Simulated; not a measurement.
# C2Rb2Pt, PBE: a self-consistent calculation at fixed positions

Program: an electronic-structure code (development build), plane waves with its own PAW datasets. The cell is a known structure type with other elements put in, then strained and with its atoms displaced. It was generated, and needn't be a real material.

## Input

Lengths are in Å, energies in eV and positions fractional. Keys for the starting density, mixing and convergence are left out.

```yaml
crystal:
  lattice:
    - [2.661326, 4.646402, -0.068277]
    - [-2.813129, 4.734046, 0.016532]
    - [-0.083712, -0.029488, 5.257757]
  atoms:
    - { symbol: C, position: [0.994323, 0.98372, 0.367963] }
    - { symbol: C, position: [0.004288, 0.010315, 0.673098] }
    - { symbol: Rb, position: [0.340929, 0.364579, 0.280814] }
    - { symbol: Rb, position: [0.644386, 0.674792, 0.696313] }
    - { symbol: Pt, position: [0.967686, 0.045653, 0.988243] }
kpoints:
  mp_grid: { grid: [4, 4, 4], shift: [0.0, 0.0, 0.0] }
magnetization:
  spin_polarized: false
scf:
  occupations: { method: gaussian, width: 0.2782 }
  lower_state_search: "off"
hamiltonian:
  pseudopotentials: { kind: paw }
  xc: pbe
basis:
  ecutwfc: 420
```

## Result

- Free energy: -19556.8959 eV per cell, -3911.3792 eV per atom (its zero depends on the PAW datasets)
- Energy extrapolated to zero smearing: -19556.8614 eV per cell
- Valence electrons: 44
- k-points at the start of the run: 36
- Spin: not polarised

Electrons near each atom are the smooth valence density's integral over a sphere (radii in Å: C 1.06, Rb 1.40, Pt 1.40). The spheres may overlap, only waves up to 11 Å⁻¹ are summed, and the values aren't ionic charges.

| Atom | Electrons |
|---|---|
| C 1 | 3.70 |
| C 2 | 4.24 |
| Rb 3 | 7.48 |
| Rb 4 | 7.48 |
| Pt 5 | 17.62 |

Long-wave Fourier components of the smooth valence density, as its integral over the cell times exp(-iG·r), in electrons:

| h k l | d, Å | Re | Im |
|---|---|---|---|
| 0 0 1 | 5.256 | 7.78 | 1.30 |
| 0 1 0 | 4.793 | 13.6 | -3.17 |
| 1 1 0 | 4.688 | 16.6 | -0.73 |
| 1 0 0 | 4.660 | 13.5 | 2.65 |
| 0 1 1 | 3.580 | 2.90 | -2.02 |
| 1 0 -1 | 3.545 | 18.6 | 0.93 |
| 1 1 -1 | 3.519 | 0.56 | -1.30 |
| 0 1 -1 | 3.504 | 17.3 | -6.71 |
| 1 1 1 | 3.478 | 19.6 | 0.09 |
| 1 0 1 | 3.431 | 2.56 | 2.92 |
| 1 2 0 | 2.752 | 20.1 | -4.83 |
| 1 -1 0 | 2.735 | 19.8 | 5.76 |
| 2 1 0 | 2.677 | 20.1 | 1.03 |
| 0 0 2 | 2.628 | 2.13 | 1.12 |

This state isn't known to be the ground state.
